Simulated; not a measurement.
# S8Al4Li4, PBE: a self-consistent calculation at fixed positions

Program: an electronic-structure code (development build), plane waves with its own PAW datasets. The cell is a known structure type with other elements put in, then strained and with its atoms displaced. It was generated, and needn't be a real material.

## Input

Lengths are in Å, energies in eV and positions fractional. Keys for the starting density, mixing and convergence are left out.

```yaml
crystal:
  lattice:
    - [6.7152, 0.000562, 0.02518]
    - [0.000681, 7.985497, 0.002128]
    - [0.024076, 0.001679, 6.249703]
  atoms:
    - { symbol: S, position: [0.116616, 0.131828, 0.646573] }
    - { symbol: S, position: [0.967697, 0.907121, 0.165633] }
    - { symbol: S, position: [0.442649, 0.629612, 0.136246] }
    - { symbol: S, position: [0.564418, 0.387376, 0.631763] }
    - { symbol: S, position: [0.409287, 0.1241, 0.108336] }
    - { symbol: S, position: [0.592053, 0.822062, 0.563024] }
    - { symbol: S, position: [0.107618, 0.650972, 0.645727] }
    - { symbol: S, position: [0.926473, 0.387994, 0.052723] }
    - { symbol: Al, position: [0.066605, 0.113107, 0.000559] }
    - { symbol: Al, position: [0.915027, 0.875267, 0.472075] }
    - { symbol: Al, position: [0.392325, 0.636532, 0.560336] }
    - { symbol: Al, position: [0.590702, 0.333611, 0.968995] }
    - { symbol: Li, position: [0.091906, 0.613704, 0.023823] }
    - { symbol: Li, position: [0.880239, 0.377495, 0.531737] }
    - { symbol: Li, position: [0.405949, 0.147216, 0.52265] }
    - { symbol: Li, position: [0.562886, 0.87217, 0.990177] }
kpoints:
  mp_grid: { grid: [3, 3, 3], shift: [0.5, 0.0, 0.5] }
magnetization:
  spin_polarized: false
scf:
  occupations: { method: cold, width: 0.2342 }
  lower_state_search: "off"
hamiltonian:
  pseudopotentials: { kind: paw }
  xc: pbe
basis:
  ecutwfc: 420
```

## Result

- Free energy: -10200.3554 eV per cell, -637.5222 eV per atom (its zero depends on the PAW datasets)
- Energy extrapolated to zero smearing: -10200.3554 eV per cell
- Valence electrons: 72
- k-points at the start of the run: 14
- Spin: not polarised

Electrons near each atom are the smooth valence density's integral over a sphere (radii in Å: S 1.32, Al 1.40, Li 1.40). The spheres may overlap, only waves up to 11 Å⁻¹ are summed, and the values aren't ionic charges.

| Atom | Electrons |
|---|---|
| S 1 | 5.41 |
| S 2 | 5.71 |
| S 3 | 5.28 |
| S 4 | 5.56 |
| S 5 | 5.43 |
| S 6 | 5.57 |
| S 7 | 5.54 |
| S 8 | 5.40 |
| Al 9 | 2.52 |
| Al 10 | 2.46 |
| Al 11 | 2.88 |
| Al 12 | 2.29 |
| Li 13 | 3.05 |
| Li 14 | 2.69 |
| Li 15 | 3.08 |
| Li 16 | 2.78 |

Long-wave Fourier components of the smooth valence density, as the integral over the cell of the density times exp(-iG·r), in electrons:

| h k l | d, Å | Re | Im |
|---|---|---|---|
| 0 1 0 | 7.986 | -0.63 | 0.95 |
| 1 0 0 | 6.715 | -1.05 | -3.33 |
| 0 0 1 | 6.250 | 0.62 | 2.02 |
| 1 1 0 | 5.140 | 0.70 | -2.99 |
| 1 -1 0 | 5.139 | 0.70 | -1.53 |
| 0 1 1 | 4.923 | 2.45 | -5.15 |
| 0 1 -1 | 4.920 | -3.15 | 2.18 |
| 1 0 1 | 4.592 | 3.28 | -0.55 |
| 1 0 -1 | 4.558 | 1.31 | -1.13 |
| 0 2 0 | 3.993 | -2.25 | -1.05 |
| 1 1 1 | 3.982 | 0.66 | -0.52 |
| 1 -1 1 | 3.980 | -2.77 | -0.10 |
| 1 -1 -1 | 3.959 | -4.84 | 2.44 |
| 1 1 -1 | 3.958 | -1.89 | 0.23 |

This state isn't known to be the ground state.
